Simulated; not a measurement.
# Rb2Ag2Te2, a composed functional: a self-consistent calculation at fixed positions

Program: an electronic-structure code (development build), plane waves with its own PAW datasets. The cell is a known structure type with other elements put in, at an estimated volume. It was generated, and needn't be a real material.

## Input

Lengths are in Å, energies in eV and positions fractional. Keys for the starting density, mixing and convergence are left out.

```yaml
crystal:
  lattice:
    - [6.235307, 0.0, 0.0]
    - [0.0, 5.347847, 0.0]
    - [0.0, 0.0, 7.200068]
  atoms:
    - { symbol: Rb, position: [0.25, 0.5, 0.7107] }
    - { symbol: Rb, position: [0.75, 0.5, 0.2893] }
    - { symbol: Ag, position: [0.0, 0.0, 0.0] }
    - { symbol: Ag, position: [0.5, 0.0, 0.0] }
    - { symbol: Te, position: [0.25, 0.0, 0.2907] }
    - { symbol: Te, position: [0.75, 0.0, 0.7093] }
kpoints:
  mp_grid: { grid: [2, 2, 2], shift: [0, 0, 0] }
magnetization:
  spin_polarized: false
scf:
  occupations: { method: fermi_dirac }
hamiltonian:
  pseudopotentials: { kind: paw }
  xc: { exchange: pbesol, correlation: pbesol, exx: { coeff: 0.409 } }
basis:
  ecutwfc: 420
```

## Result

The hybrid ran on the mesh above. Its free energy and density were then corrected to a 3×4×3 mesh, by adding the change that a PBEsol run showed between the two meshes.

- Free energy: -35496.0528 eV per cell, -5916.0088 eV per atom (its zero depends on the PAW datasets)
- Valence electrons: 88
- k-points at the start of the run: 8
- Spin: not polarised

Electrons near each atom are the smooth valence density's integral over a sphere (radii in Å: Rb 1.40, Ag 1.40, Te 1.40). The spheres may overlap, only waves up to 11 Å⁻¹ are summed, and the values aren't ionic charges.

| Atom | Electrons |
|---|---|
| Rb 1 | 7.43 |
| Rb 2 | 7.43 |
| Ag 3 | 18.14 |
| Ag 4 | 18.14 |
| Te 5 | 14.18 |
| Te 6 | 14.18 |

Long-wave Fourier components of the smooth valence density, as the integral over the cell of the density times exp(-iG·r), in electrons:

| h k l | d, Å | Re | Im |
|---|---|---|---|
| 0 0 1 | 7.200 | 24.1 | 0.00 |
| 0 1 0 | 5.348 | 46.5 | 0.00 |
| 1 0 1 | 4.713 | -12.6 | 0.00 |
| 1 0 -1 | 4.713 | 12.6 | 0.00 |
| 0 1 1 | 4.293 | 27.5 | 0.00 |
| 0 1 -1 | 4.293 | 27.5 | 0.00 |
| 0 0 2 | 3.600 | 0.23 | 0.00 |
| 1 1 1 | 3.536 | -30.3 | 0.00 |
| 1 1 -1 | 3.536 | 30.3 | 0.00 |
| 1 -1 1 | 3.536 | -30.3 | 0.00 |
| 1 -1 -1 | 3.536 | 30.3 | 0.00 |
| 1 0 2 | 3.118 | 5.34 | 0.00 |
| 1 0 -2 | 3.118 | -5.34 | 0.00 |
| 2 0 0 | 3.118 | -2.17 | 0.00 |

This state isn't known to be the ground state.
